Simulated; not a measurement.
# F12Ag2Cr2, r2SCAN: a self-consistent calculation at fixed positions

Program: an electronic-structure code (development build), plane waves with its own PAW datasets. The cell is a known structure type with other elements put in, at an estimated volume. It was generated, and needn't be a real material.

## Input

Lengths are in Å, energies in eV and positions fractional. Keys for the starting density, mixing and convergence are left out.

```yaml
crystal:
  lattice:
    - [4.943462, 0.0, 0.0]
    - [2.373452, 4.294169, 0.0]
    - [-2.230276, -1.256907, 9.478387]
  atoms:
    - { symbol: F, position: [0.0568, 0.3599, 0.1337] }
    - { symbol: F, position: [0.9432, 0.6401, 0.8663] }
    - { symbol: F, position: [0.5188, 0.0299, 0.364] }
    - { symbol: F, position: [0.4812, 0.9701, 0.636] }
    - { symbol: Ag, position: [0.5, 0.5, 0.5] }
    - { symbol: F, position: [0.1249, 0.7533, 0.3644] }
    - { symbol: F, position: [0.8751, 0.2467, 0.6356] }
    - { symbol: Ag, position: [0.0, 0.0, 0.0] }
    - { symbol: F, position: [0.822, 0.427, 0.3679] }
    - { symbol: F, position: [0.178, 0.573, 0.6321] }
    - { symbol: F, position: [0.7368, 0.9785, 0.1323] }
    - { symbol: F, position: [0.2632, 0.0215, 0.8677] }
    - { symbol: F, position: [0.4535, 0.6546, 0.1375] }
    - { symbol: F, position: [0.5465, 0.3454, 0.8625] }
    - { symbol: Cr, position: [0.78366, 0.70029, 0.25005], spin: 3.0 }
    - { symbol: Cr, position: [0.21634, 0.29971, 0.74995], spin: 3.0 }
kpoints:
  mp_grid: { grid: [4, 4, 2], shift: [0.0, 0.0, 0.0] }
magnetization:
  spin_polarized: true
scf:
  occupations: { method: methfessel_paxton, width: 0.0416 }
hamiltonian:
  pseudopotentials: { kind: paw }
  xc: r2scan
basis:
  ecutwfc: 500
```

## Result

- Free energy: -31690.5002 eV per cell, -1980.6563 eV per atom (its zero depends on the PAW datasets)
- Energy extrapolated to zero smearing: -31690.5003 eV per cell
- Valence electrons: 150
- k-points at the start of the run: 20 (the crystal's symmetry wasn't imposed)
- Spin: collinear
- Total spin moment of the cell: about 2.0 μB

Electrons near each atom are the smooth valence density's integral over a sphere (radii in Å: F 0.96, Ag 1.40, Cr 1.40). The spheres may overlap, only waves up to 11 Å⁻¹ are summed, and the values aren't ionic charges. The spin moments are the program's own, from other spheres that don't overlap.

| Atom | Electrons | Spin moment, μB |
|---|---|---|
| F 1 | 6.73 | -0.08 |
| F 2 | 6.73 | -0.08 |
| F 3 | 6.70 | -0.05 |
| F 4 | 6.70 | -0.05 |
| Ag 5 | 17.96 | -0.61 |
| F 6 | 6.73 | -0.10 |
| F 7 | 6.73 | -0.10 |
| Ag 8 | 17.98 | -0.61 |
| F 9 | 6.73 | -0.06 |
| F 10 | 6.73 | -0.06 |
| F 11 | 6.74 | -0.06 |
| F 12 | 6.74 | -0.06 |
| F 13 | 6.70 | -0.04 |
| F 14 | 6.70 | -0.04 |
| Cr 15 | 14.58 | 1.69 |
| Cr 16 | 14.58 | 1.69 |

Long-wave Fourier components of the smooth valence density, as its integral over the cell times exp(-iG·r), in electrons:

| h k l | d, Å | Re | Im |
|---|---|---|---|
| 0 0 2 | 4.739 | -0.42 | 0.00 |
| 1 0 0 | 4.284 | 5.03 | 0.00 |
| 0 1 0 | 4.257 | -7.88 | 0.00 |
| 1 1 -1 | 4.176 | 2.79 | 0.00 |
| 1 0 -1 | 4.127 | 0.83 | 0.00 |
| 1 1 0 | 4.095 | 1.85 | 0.00 |
| 0 1 -1 | 4.089 | 1.77 | 0.00 |
| 1 0 1 | 3.713 | 51.9 | 0.00 |
| 0 1 1 | 3.705 | 50.6 | 0.00 |
| 1 1 -2 | 3.597 | 49.5 | 0.00 |
| 1 1 1 | 3.446 | -4.15 | 0.00 |
| 1 0 -2 | 3.426 | -3.91 | 0.00 |
| 0 1 -2 | 3.397 | 8.10 | 0.00 |
| 0 0 3 | 3.159 | 0.05 | 0.00 |

This state isn't known to be the ground state.
